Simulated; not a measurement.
# Cu2Sb2O7Hg, PBE +U: a self-consistent calculation at fixed positions

Program: an electronic-structure code (development build), plane waves with its own PAW datasets. The cell is a crystal's, with a point defect. It was generated, and needn't be a real material.

## Input

Lengths are in Å, energies in eV and positions fractional. Keys for the starting density, mixing and convergence are left out.

```yaml
crystal:
  lattice:
    - [3.884981, 4.5621, 0.017731]
    - [3.873832, -4.552539, 0.043766]
    - [1.797654, 0.016628, -5.002376]
  atoms:
    - { symbol: Cu, position: [0.314509, 0.695853, 0.503058], spin: 1.0 }
    - { symbol: Cu, position: [0.671962, 0.334708, 0.518309], spin: 1.0 }
    - { symbol: Sb, position: [0.204831, 0.199851, 0.104134] }
    - { symbol: Sb, position: [0.806149, 0.81023, 0.895358] }
    - { symbol: O, position: [0.004596, 0.017504, 0.991421] }
    - { symbol: O, position: [0.370184, 0.376038, 0.756416] }
    - { symbol: O, position: [0.560213, 0.602626, 0.215274] }
    - { symbol: O, position: [0.395498, 0.058684, 0.323772] }
    - { symbol: O, position: [0.931582, 0.604684, 0.694043] }
    - { symbol: O, position: [0.606335, 0.950308, 0.674862] }
    - { symbol: O, position: [0.062403, 0.368028, 0.320109] }
    - { symbol: Hg, position: [0.748771, 0.334565, 0.991405] }
kpoints:
  mp_grid: { grid: [3, 3, 4], shift: [0.0, 0.5, 0.5] }
magnetization:
  spin_polarized: true
scf:
  occupations: { method: fermi_dirac }
hamiltonian:
  pseudopotentials: { kind: paw }
  xc: pbe
  hubbard: { projectors: atomic, sites: [{ species: Cu, l: d, u_eff: 3.54 }] }
basis:
  ecutwfc: 420
```

## Result

- Free energy: -43991.0134 eV per cell, -3665.9178 eV per atom (its zero depends on the PAW datasets)
- Energy extrapolated to zero smearing: -43990.9722 eV per cell
- Valence electrons: 130
- k-points at the start of the run: 18
- Spin: collinear
- Total spin moment of the cell: about 0.1 μB

Electrons near each atom are the smooth valence density's integral over a sphere (radii in Å: Cu 1.40, Sb 1.40, O 0.95, Hg 1.40). The spheres may overlap, only waves up to 11 Å⁻¹ are summed, and the values aren't ionic charges. The spin moments are the program's own, from other spheres that don't overlap.

| Atom | Electrons | Spin moment, μB |
|---|---|---|
| Cu 1 | 18.26 | 0.07 |
| Cu 2 | 18.38 | 0.02 |
| Sb 3 | 14.31 | 0.00 |
| Sb 4 | 13.88 | 0.00 |
| O 5 | 5.97 | 0.00 |
| O 6 | 5.67 | 0.01 |
| O 7 | 5.58 | 0.01 |
| O 8 | 5.57 | 0.01 |
| O 9 | 5.70 | 0.00 |
| O 10 | 5.52 | 0.01 |
| O 11 | 5.63 | 0.00 |
| Hg 12 | 18.77 | 0.00 |

Long-wave Fourier components of the smooth valence density, as its integral over the cell times exp(-iG·r), in electrons:

| h k l | d, Å | Re | Im |
|---|---|---|---|
| 1 0 0 | 5.710 | -9.70 | 14.3 |
| 0 1 0 | 5.707 | -15.6 | -15.9 |
| 0 0 1 | 5.016 | -1.19 | 3.78 |
| 1 -1 0 | 4.557 | -6.40 | -8.79 |
| 1 0 1 | 4.379 | 4.64 | 17.2 |
| 0 1 1 | 4.357 | 1.00 | -15.4 |
| 1 1 0 | 3.661 | 16.5 | -8.46 |
| 1 1 1 | 3.573 | -39.4 | -5.08 |
| 1 -1 1 | 3.383 | 35.4 | -6.10 |
| 0 1 -1 | 3.367 | 24.9 | -11.7 |
| 1 -1 -1 | 3.364 | 28.9 | -2.31 |
| 1 0 -1 | 3.358 | 37.7 | 13.4 |
| 2 0 0 | 2.855 | -28.2 | 0.50 |
| 0 2 0 | 2.854 | -24.0 | 13.7 |

This state isn't known to be the ground state.
